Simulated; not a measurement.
# Eu2F4, PBE +U: a self-consistent calculation at fixed positions

Program: an electronic-structure code (development build), plane waves with its own PAW datasets. The cell is a known structure type with other elements put in, at an estimated volume. It was generated, and needn't be a real material.

## Input

Lengths are in Å, energies in eV and positions fractional. Keys for the starting density, mixing and convergence are left out.

```yaml
crystal:
  lattice:
    - [2.91385187, 2.91385187, 0.0]
    - [-2.91385187, 2.91385187, 0.0]
    - [0.0, 0.0, 5.82770374]
  atoms:
    - { symbol: Eu, position: [0.0, 0.0, 0.0], spin: 7.0 }
    - { symbol: Eu, position: [0.5, 0.5, 0.5], spin: -7.0 }
    - { symbol: F, position: [0.5, 0.0, 0.25] }
    - { symbol: F, position: [0.0, 0.5, 0.75] }
    - { symbol: F, position: [0.5, 0.0, 0.75] }
    - { symbol: F, position: [0.0, 0.5, 0.25] }
kpoints:
  mp_grid: { grid: [5, 5, 3], shift: [0.0, 0.0, 0.0] }
magnetization:
  spin_polarized: true
scf:
  occupations: { method: gaussian, width: 0.0881 }
hamiltonian:
  pseudopotentials: { kind: paw }
  xc: pbe
  hubbard:
    projectors: all-electron-ortho-atomic
    sites: [{ species: Eu, l: f, u_eff: 2.32 }]
basis:
  ecutwfc: 420
```

## Result

- Free energy: -20777.7559 eV per cell, -3462.9593 eV per atom (its zero depends on the PAW datasets)
- Energy extrapolated to zero smearing: -20777.7559 eV per cell
- Valence electrons: 62
- k-points at the start of the run: 12
- Spin: collinear
- Total spin moment of the cell: about 0.0 μB

Electrons near each atom are the smooth valence density's integral over a sphere (radii in Å: Eu 1.40, F 0.96). The spheres may overlap, only waves up to 11 Å⁻¹ are summed, and the values aren't ionic charges. The spin moments are the program's own, from other spheres that don't overlap.

| Atom | Electrons | Spin moment, μB |
|---|---|---|
| Eu 1 | 14.87 | 6.77 |
| Eu 2 | 14.87 | -6.77 |
| F 3 | 6.72 | 0.00 |
| F 4 | 6.72 | 0.00 |
| F 5 | 6.72 | 0.00 |
| F 6 | 6.72 | 0.00 |

Long-wave Fourier components of the smooth valence density, as its integral over the cell times exp(-iG·r), in electrons:

| h k l | d, Å | Re | Im |
|---|---|---|---|
| 0 1 1 | 3.365 | 21.7 | 0.00 |
| 0 1 -1 | 3.365 | 21.7 | 0.00 |
| 1 0 1 | 3.365 | 21.7 | 0.00 |
| 1 0 -1 | 3.365 | 21.7 | 0.00 |
| 0 0 2 | 2.914 | -2.60 | 0.00 |
| 1 1 0 | 2.914 | -2.60 | 0.00 |
| 1 -1 0 | 2.914 | -2.60 | 0.00 |
| 0 2 0 | 2.060 | 29.3 | 0.00 |
| 1 1 2 | 2.060 | 29.3 | 0.00 |
| 1 1 -2 | 2.060 | 29.3 | 0.00 |
| 1 -1 2 | 2.060 | 29.3 | 0.00 |
| 1 -1 -2 | 2.060 | 29.3 | 0.00 |
| 2 0 0 | 2.060 | 29.3 | 0.00 |
| 0 1 3 | 1.757 | 9.65 | 0.00 |

This state isn't known to be the ground state.
